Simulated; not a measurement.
# F6KRb2Bi, PBE: a self-consistent calculation at fixed positions

Program: an electronic-structure code (development build), plane waves with its own PAW datasets. The cell is a slab in vacuum. It was generated, and needn't be a real material.

## Input

Lengths are in Å, energies in eV and positions fractional. Keys for the starting density, mixing and convergence are left out.

```yaml
crystal:
  lattice:
    - [6.533394, 0.0, 0.0]
    - [0.074029, -9.252078, 0.0]
    - [0.0, 0.0, 19.09166454]
  atoms:
    - { symbol: F, position: [0.122997, 0.896559, 0.47527419] }
    - { symbol: F, position: [0.371515, 0.63669, 0.53406325] }
    - { symbol: F, position: [0.103176, 0.378768, 0.45719078] }
    - { symbol: F, position: [0.403645, 0.154421, 0.53080983] }
    - { symbol: F, position: [0.565653, 0.397673, 0.46631587] }
    - { symbol: F, position: [0.642739, 0.895706, 0.45147838] }
    - { symbol: K, position: [0.352187, 0.89982, 0.5436168] }
    - { symbol: Rb, position: [0.862246, 0.631479, 0.54670472] }
    - { symbol: Rb, position: [0.874379, 0.164608, 0.54081682] }
    - { symbol: Bi, position: [0.359723, 0.405035, 0.54852162] }
kpoints:
  mp_grid: { grid: [3, 2, 1], shift: [0.0, 0.0, 0.0] }
magnetization:
  spin_polarized: false
scf:
  occupations: { method: fermi_dirac }
hamiltonian:
  pseudopotentials: { kind: paw }
  xc: pbe
basis:
  ecutwfc: 420
```

## Result

- Free energy: -25321.1545 eV per cell, -2532.1154 eV per atom (its zero depends on the PAW datasets)
- Energy extrapolated to zero smearing: -25321.0557 eV per cell
- Valence electrons: 84
- k-points at the start of the run: 4
- Spin: not polarised

Electrons near each atom are the smooth valence density's integral over a sphere (radii in Å: F 0.96, K 1.40, Rb 1.40, Bi 1.40). The spheres may overlap, only waves up to 11 Å⁻¹ are summed, and the values aren't ionic charges.

| Atom | Electrons |
|---|---|
| F 1 | 6.66 |
| F 2 | 6.67 |
| F 3 | 6.56 |
| F 4 | 6.64 |
| F 5 | 6.64 |
| F 6 | 6.54 |
| K 7 | 8.17 |
| Rb 8 | 7.41 |
| Rb 9 | 7.42 |
| Bi 10 | 12.67 |

Long-wave Fourier components of the smooth valence density, as its integral over the cell times exp(-iG·r), in electrons:

| h k l | d, Å | Re | Im |
|---|---|---|---|
| 0 0 1 | 19.092 | -80.2 | 7.17 |
| 0 0 2 | 9.546 | 69.6 | -12.9 |
| 0 1 0 | 9.252 | -5.71 | -4.61 |
| 0 1 1 | 8.326 | 6.06 | 2.03 |
| 0 1 -1 | 8.326 | 4.37 | 6.71 |
| 0 1 2 | 6.644 | -5.37 | 0.42 |
| 0 1 -2 | 6.644 | -2.40 | -7.86 |
| 1 0 0 | 6.533 | -13.3 | -14.9 |
| 0 0 3 | 6.364 | -54.1 | 16.2 |
| 1 0 1 | 6.181 | 16.5 | 11.6 |
| 1 0 -1 | 6.181 | 8.90 | 17.1 |
| 1 0 2 | 5.391 | -18.2 | -7.82 |
| 1 0 -2 | 5.391 | -3.96 | -18.2 |
| 1 1 0 | 5.357 | 1.13 | 6.06 |

This state isn't known to be the ground state.
